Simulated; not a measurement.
# Bi2Mg2Ca, r2SCANh: a self-consistent calculation at fixed positions

Program: an electronic-structure code (development build), plane waves with its own PAW datasets. The cell is a known structure type with other elements put in, then strained and with its atoms displaced. It was generated, and needn't be a real material.

## Input

Lengths are in Å, energies in eV and positions fractional. Keys for the starting density, mixing and convergence are left out.

```yaml
crystal:
  lattice:
    - [2.456852, 4.286944, 0.040791]
    - [-2.324656, 4.21062, 0.070921]
    - [-0.050959, 0.109087, 8.046445]
  atoms:
    - { symbol: Bi, position: [0.290411, 0.336935, 0.260791] }
    - { symbol: Bi, position: [0.749809, 0.619133, 0.756502] }
    - { symbol: Mg, position: [0.364418, 0.292007, 0.598238] }
    - { symbol: Mg, position: [0.591438, 0.678632, 0.378905] }
    - { symbol: Ca, position: [0.004187, 0.995492, 0.998802] }
kpoints:
  mp_grid: { grid: [3, 3, 1], shift: [0, 0, 0] }
magnetization:
  spin_polarized: false
scf:
  occupations: { method: fermi_dirac }
hamiltonian:
  pseudopotentials: { kind: paw }
  xc: r2scanh
basis:
  ecutwfc: 500
```

## Result

The hybrid ran on the mesh above. Its free energy and density were then corrected to a 4×5×3 mesh, by adding the change that an r2SCAN run showed between the two meshes.

- Free energy: -30497.4576 eV per cell, -6099.4915 eV per atom (its zero depends on the PAW datasets)
- Valence electrons: 60
- k-points at the start of the run: 5
- Spin: not polarised

Electrons near each atom are the smooth valence density's integral over a sphere (radii in Å: Bi 1.40, Mg 1.40, Ca 1.40). The spheres may overlap, only waves up to 11 Å⁻¹ are summed, and the values aren't ionic charges.

| Atom | Electrons |
|---|---|
| Bi 1 | 13.07 |
| Bi 2 | 13.01 |
| Mg 3 | 8.85 |
| Mg 4 | 8.81 |
| Ca 5 | 8.27 |

Long-wave Fourier components of the smooth valence density, as the integral over the cell of the density times exp(-iG·r), in electrons:

| h k l | d, Å | Re | Im |
|---|---|---|---|
| 0 0 1 | 8.044 | -5.82 | -0.89 |
| 1 1 0 | 4.246 | -13.3 | -1.42 |
| 1 0 0 | 4.223 | -7.77 | -1.49 |
| 0 1 0 | 4.110 | -11.8 | -2.17 |
| 0 0 2 | 4.022 | -10.9 | 2.80 |
| 1 1 1 | 3.798 | 16.3 | -2.06 |
| 1 0 1 | 3.741 | 2.37 | 6.62 |
| 1 0 -1 | 3.736 | 28.4 | -1.45 |
| 1 1 -1 | 3.714 | 5.62 | 1.11 |
| 0 1 1 | 3.696 | 4.65 | 1.16 |
| 0 1 -1 | 3.624 | 16.0 | 2.88 |
| 1 1 2 | 2.960 | 26.9 | 3.45 |
| 1 0 2 | 2.915 | -2.84 | -3.68 |
| 0 1 2 | 2.910 | 2.05 | -2.68 |

This state isn't known to be the ground state.
